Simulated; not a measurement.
# NdTl3, PBE: a self-consistent calculation at fixed positions

Program: an electronic-structure code (development build), plane waves with its own PAW datasets. The cell is strained, with displaced atoms. It was generated, and needn't be a real material.

## Input

Lengths are in Å, energies in eV and positions fractional. Keys for the starting density, mixing and convergence are left out.

```yaml
crystal:
  lattice:
    - [4.723078, -0.008072, 0.012017]
    - [-0.008072, 4.713201, -0.008187]
    - [0.012017, -0.008187, 4.699092]
  atoms:
    - { symbol: Nd, position: [0.977669, 0.019398, 0.98419] }
    - { symbol: Tl, position: [0.00746, 0.49818, 0.535567] }
    - { symbol: Tl, position: [0.476977, 0.010966, 0.521434] }
    - { symbol: Tl, position: [0.513035, 0.477344, 0.057465] }
kpoints:
  mp_grid: { grid: [4, 4, 4], shift: [0.5, 0.5, 0.0] }
magnetization:
  spin_polarized: false
scf:
  occupations: { method: fermi_dirac }
  lower_state_search: "off"
hamiltonian:
  pseudopotentials: { kind: paw }
  xc: pbe
basis:
  ecutwfc: 420
```

## Result

- Free energy: -41662.6342 eV per cell, -10415.6585 eV per atom (its zero depends on the PAW datasets)
- Energy extrapolated to zero smearing: -41662.3283 eV per cell
- Valence electrons: 53
- k-points at the start of the run: 32
- Spin: not polarised

Electrons near each atom are the smooth valence density's integral over a sphere (radii in Å: Nd 1.40, Tl 1.40). The spheres may overlap, only waves up to 11 Å⁻¹ are summed, and the values aren't ionic charges.

| Atom | Electrons |
|---|---|
| Nd 1 | 11.57 |
| Tl 2 | 11.36 |
| Tl 3 | 11.36 |
| Tl 4 | 11.36 |

Long-wave Fourier components of the smooth valence density, as its integral over the cell times exp(-iG·r), in electrons:

| h k l | d, Å | Re | Im |
|---|---|---|---|
| 1 0 0 | 4.723 | 0.13 | 0.33 |
| 0 1 0 | 4.713 | 0.10 | -3.39 |
| 0 0 1 | 4.699 | -0.25 | 1.04 |
| 1 -1 0 | 3.342 | -0.63 | -0.96 |
| 1 0 1 | 3.340 | 0.46 | 7.21 |
| 0 1 -1 | 3.333 | 0.21 | -4.08 |
| 1 1 0 | 3.330 | -0.35 | 0.27 |
| 1 0 -1 | 3.323 | -0.26 | -1.06 |
| 0 1 1 | 3.322 | -0.20 | 1.43 |
| 1 -1 1 | 2.731 | 22.6 | -2.62 |
| 1 1 1 | 2.719 | 23.6 | -3.09 |
| 1 1 -1 | 2.716 | 23.2 | 4.48 |
| 1 -1 -1 | 2.716 | 23.5 | 4.85 |
| 2 0 0 | 2.361 | 19.2 | 1.39 |

This state isn't known to be the ground state.
